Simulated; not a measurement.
# Ta2O8H2, LDA: a self-consistent calculation at fixed positions

Program: an electronic-structure code (development build), plane waves with its own PAW datasets. The cell is a slab in vacuum. It was generated, and needn't be a real material.

## Input

Lengths are in Å, energies in eV and positions fractional. Keys for the starting density, mixing and convergence are left out.

```yaml
crystal:
  lattice:
    - [4.453612, 0.0, 0.0]
    - [0.523779, -4.867953, 0.0]
    - [0.0, 0.0, 20.89928963]
  atoms:
    - { symbol: Ta, position: [0.00622, 0.285927, 0.48828152] }
    - { symbol: Ta, position: [0.063264, 0.800138, 0.59328761] }
    - { symbol: O, position: [0.742563, 0.494356, 0.52516988] }
    - { symbol: O, position: [0.33063, 0.998652, 0.52546313] }
    - { symbol: O, position: [0.313979, 0.565575, 0.55245647] }
    - { symbol: O, position: [0.745277, 0.009799, 0.55189883] }
    - { symbol: O, position: [0.71979, 0.105136, 0.44335211] }
    - { symbol: O, position: [0.300623, 0.384948, 0.4362892] }
    - { symbol: O, position: [0.236442, 0.918476, 0.40671239] }
    - { symbol: O, position: [0.716617, 0.608801, 0.40990008] }
    - { symbol: H, position: [0.558366, 0.278625, 0.58855823] }
    - { symbol: H, position: [0.549977, 0.773712, 0.47057899] }
kpoints:
  mp_grid: { grid: [4, 4, 1], shift: [0.0, 0.5, 0.0] }
magnetization:
  spin_polarized: false
scf:
  occupations: { method: fermi_dirac }
  lower_state_search: "off"
hamiltonian:
  pseudopotentials: { kind: paw }
  xc: lda
efield:
  axis: 3
  dipole_correction: true
  amplitude: 0.209
basis:
  ecutwfc: 420
```

## Result

- Free energy: -23815.6284 eV per cell, -1984.6357 eV per atom (its zero depends on the PAW datasets)
- Energy extrapolated to zero smearing: -23815.4620 eV per cell
- Valence electrons: 76
- k-points at the start of the run: 8
- Spin: not polarised

Electrons near each atom are the smooth valence density's integral over a sphere (radii in Å: Ta 1.40, O 0.95, H 0.66). The spheres may overlap, only waves up to 11 Å⁻¹ are summed, and the values aren't ionic charges.

| Atom | Electrons |
|---|---|
| Ta 1 | 12.89 |
| Ta 2 | 11.94 |
| O 3 | 5.88 |
| O 4 | 5.57 |
| O 5 | 5.75 |
| O 6 | 5.65 |
| O 7 | 5.44 |
| O 8 | 5.50 |
| O 9 | 5.08 |
| O 10 | 5.15 |
| H 11 | 0.37 |
| H 12 | 0.35 |

Long-wave Fourier components of the smooth valence density, as its integral over the cell times exp(-iG·r), in electrons:

| h k l | d, Å | Re | Im |
|---|---|---|---|
| 0 0 1 | 20.899 | -69.3 | 1.09 |
| 0 0 2 | 10.450 | 51.6 | -1.76 |
| 0 0 3 | 6.966 | -28.8 | 2.17 |
| 0 0 4 | 5.225 | 7.74 | -2.86 |
| 0 1 0 | 4.868 | 1.93 | 0.45 |
| 0 1 1 | 4.741 | -6.25 | 3.00 |
| 0 1 -1 | 4.741 | 3.56 | -0.11 |
| 1 0 0 | 4.428 | 7.75 | -2.23 |
| 0 1 2 | 4.413 | 8.48 | -8.77 |
| 0 1 -2 | 4.413 | -8.70 | -3.64 |
| 1 0 1 | 4.332 | -5.47 | 5.29 |
| 1 0 -1 | 4.332 | -8.08 | -2.22 |
| 0 0 5 | 4.180 | 6.98 | 4.18 |
| 1 0 2 | 4.077 | 2.27 | -5.55 |

This state isn't known to be the ground state.
